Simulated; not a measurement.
# Ca12S11, r2SCAN: a self-consistent calculation at fixed positions

Program: an electronic-structure code (development build), plane waves with its own PAW datasets. The cell is a crystal's, with a point defect. It was generated, and needn't be a real material.

## Input

Lengths are in Å, energies in eV and positions fractional. Keys for the starting density, mixing and convergence are left out.

```yaml
crystal:
  lattice:
    - [0.0, 5.66226266, 5.66226266]
    - [5.66226266, 0.0, 5.66226266]
    - [8.49339399, 8.49339399, 0.0]
  atoms:
    - { symbol: Ca, position: [0.0, 0.0, 0.0] }
    - { symbol: Ca, position: [0.0, 0.0, 0.333333333] }
    - { symbol: Ca, position: [0.008207394, 0.008207394, 0.661195071], spin: 0.1667 }
    - { symbol: Ca, position: [0.008207394, 0.491792606, 0.005471596], spin: 0.1667 }
    - { symbol: Ca, position: [0.0, 0.5, 0.333333333] }
    - { symbol: Ca, position: [0.008207394, 0.491792606, 0.661195071], spin: 0.1667 }
    - { symbol: Ca, position: [0.491792606, 0.008207394, 0.005471596], spin: 0.1667 }
    - { symbol: Ca, position: [0.5, 0.0, 0.333333333] }
    - { symbol: Ca, position: [0.491792606, 0.008207394, 0.661195071], spin: 0.1667 }
    - { symbol: Ca, position: [0.491792606, 0.491792606, 0.005471596], spin: 0.1667 }
    - { symbol: Ca, position: [0.5, 0.5, 0.333333333] }
    - { symbol: Ca, position: [0.5, 0.5, 0.666666667] }
    - { symbol: S, position: [0.25, 0.25, 0.166666667] }
    - { symbol: S, position: [0.25, 0.25, 0.5] }
    - { symbol: S, position: [0.25, 0.25, 0.833333333] }
    - { symbol: S, position: [0.25, 0.75, 0.166666667] }
    - { symbol: S, position: [0.25, 0.75, 0.5] }
    - { symbol: S, position: [0.25, 0.75, 0.833333333] }
    - { symbol: S, position: [0.75, 0.25, 0.166666667] }
    - { symbol: S, position: [0.75, 0.25, 0.5] }
    - { symbol: S, position: [0.75, 0.25, 0.833333333] }
    - { symbol: S, position: [0.75, 0.75, 0.166666667] }
    - { symbol: S, position: [0.75, 0.75, 0.5] }
kpoints:
  mp_grid: { grid: [3, 3, 2], shift: [0.5, 0.5, 0.0] }
magnetization:
  spin_polarized: true
scf:
  occupations: { method: fermi_dirac }
hamiltonian:
  pseudopotentials: { kind: paw }
  xc: r2scan
basis:
  ecutwfc: 500
total_charge: 1
```

## Result

- Free energy: -31885.8202 eV per cell, -1386.3400 eV per atom (its zero depends on the PAW datasets)
- Energy extrapolated to zero smearing: -31885.8179 eV per cell
- Valence electrons: 185
- k-points at the start of the run: 8
- Spin: collinear
- Total spin moment of the cell: about 1.0 μB

Electrons near each atom are the smooth valence density's integral over a sphere (radii in Å: Ca 1.40, S 1.32). The spheres may overlap, only waves up to 11 Å⁻¹ are summed, and the values aren't ionic charges. The spin moments are the program's own, from other spheres that don't overlap.

| Atom | Electrons | Spin moment, μB |
|---|---|---|
| Ca 1 | 8.44 | 0.00 |
| Ca 2 | 8.44 | 0.00 |
| Ca 3 | 8.43 | 0.02 |
| Ca 4 | 8.43 | 0.02 |
| Ca 5 | 8.44 | 0.00 |
| Ca 6 | 8.43 | 0.02 |
| Ca 7 | 8.43 | 0.02 |
| Ca 8 | 8.44 | 0.00 |
| Ca 9 | 8.43 | 0.02 |
| Ca 10 | 8.43 | 0.02 |
| Ca 11 | 8.44 | 0.00 |
| Ca 12 | 8.44 | 0.00 |
| S 13 | 5.46 | 0.00 |
| S 14 | 5.46 | 0.00 |
| S 15 | 5.42 | 0.01 |
| S 16 | 5.42 | 0.01 |
| S 17 | 5.42 | 0.01 |
| S 18 | 5.42 | 0.01 |
| S 19 | 5.42 | 0.01 |
| S 20 | 5.42 | 0.01 |
| S 21 | 5.42 | 0.01 |
| S 22 | 5.42 | 0.01 |
| S 23 | 5.42 | 0.01 |

Long-wave Fourier components of the smooth valence density, as its integral over the cell times exp(-iG·r), in electrons:

| h k l | d, Å | Re | Im |
|---|---|---|---|
| 0 0 1 | 9.807 | -3.69 | -6.39 |
| 1 1 1 | 6.935 | 3.68 | 6.38 |
| 0 1 0 | 6.538 | 0.00 | -7.83 |
| 0 1 1 | 6.538 | 5.42 | -3.13 |
| 1 0 0 | 6.538 | 0.00 | -7.83 |
| 1 0 1 | 6.538 | 5.42 | -3.13 |
| 1 1 0 | 5.662 | 4.97 | 0.00 |
| 1 1 2 | 5.662 | -3.66 | 6.35 |
| 0 0 2 | 4.904 | 3.66 | -6.34 |
| 0 1 -1 | 4.757 | -5.08 | -2.93 |
| 1 0 -1 | 4.757 | -5.08 | -2.93 |
| 0 1 2 | 4.757 | 3.33 | 1.92 |
| 1 0 2 | 4.757 | 3.33 | 1.92 |
| 1 -1 0 | 4.004 | -3.77 | 0.00 |

This state isn't known to be the ground state.
